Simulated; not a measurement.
# O6TlCs3, LDA: a self-consistent calculation at fixed positions

Program: an electronic-structure code (development build), plane waves with its own PAW datasets. The cell is a slab in vacuum. It was generated, and needn't be a real material.

## Input

Lengths are in Å, energies in eV and positions fractional. Keys for the starting density, mixing and convergence are left out.

```yaml
crystal:
  lattice:
    - [6.588698, 0.0, 0.0]
    - [3.162494, 5.719989, 0.0]
    - [0.0, 0.0, 19.87540811]
  atoms:
    - { symbol: O, position: [0.260981, 0.963372, 0.3971647] }
    - { symbol: O, position: [0.859329, 0.159499, 0.47623992] }
    - { symbol: O, position: [0.675842, 0.960106, 0.39860568] }
    - { symbol: O, position: [0.723026, 0.457516, 0.5868391] }
    - { symbol: Tl, position: [0.994916, 0.952413, 0.39080886] }
    - { symbol: O, position: [0.121723, 0.658278, 0.4557424] }
    - { symbol: O, position: [0.497864, 0.90223, 0.60919114] }
    - { symbol: Cs, position: [0.31017, 0.308774, 0.52775181] }
    - { symbol: Cs, position: [0.971345, 0.96294, 0.59332669] }
    - { symbol: Cs, position: [0.673646, 0.612801, 0.460144] }
kpoints:
  mp_grid: { grid: [3, 3, 1], shift: [0.5, 0.5, 0.0] }
magnetization:
  spin_polarized: false
scf:
  occupations: { method: fermi_dirac }
hamiltonian:
  pseudopotentials: { kind: paw }
  xc: lda
basis:
  ecutwfc: 420
efield:
  axis: 3
  dipole_correction: true
```

## Result

- Free energy: -30974.8373 eV per cell, -3097.4837 eV per atom (its zero depends on the PAW datasets)
- Energy extrapolated to zero smearing: -30974.5564 eV per cell
- Valence electrons: 76
- k-points at the start of the run: 5
- Spin: not polarised

Electrons near each atom are the smooth valence density's integral over a sphere (radii in Å: O 0.95, Tl 1.40, Cs 1.40). The spheres may overlap, only waves up to 11 Å⁻¹ are summed, and the values aren't ionic charges.

| Atom | Electrons |
|---|---|
| O 1 | 5.56 |
| O 2 | 5.43 |
| O 3 | 5.35 |
| O 4 | 5.21 |
| Tl 5 | 11.94 |
| O 6 | 5.42 |
| O 7 | 5.19 |
| Cs 8 | 6.67 |
| Cs 9 | 6.69 |
| Cs 10 | 6.68 |

Long-wave Fourier components of the smooth valence density, as its integral over the cell times exp(-iG·r), in electrons:

| h k l | d, Å | Re | Im |
|---|---|---|---|
| 0 0 1 | 19.875 | -65.2 | -6.70 |
| 0 0 2 | 9.938 | 37.9 | 10.7 |
| 0 0 3 | 6.625 | -6.63 | -11.0 |
| 1 0 0 | 5.766 | 9.42 | 6.56 |
| 0 1 0 | 5.720 | 19.1 | 7.27 |
| 1 1 0 | 5.652 | 11.1 | -0.88 |
| 1 0 1 | 5.538 | -9.68 | -12.4 |
| 1 0 -1 | 5.538 | -6.14 | 1.14 |
| 0 1 1 | 5.497 | -9.52 | -13.2 |
| 0 1 -1 | 5.497 | -17.5 | 3.08 |
| 1 1 1 | 5.437 | -5.24 | -4.14 |
| 1 1 -1 | 5.437 | -13.0 | 4.83 |
| 1 0 2 | 4.987 | 6.80 | 13.6 |
| 1 0 -2 | 4.987 | 1.76 | -7.24 |

This state isn't known to be the ground state.
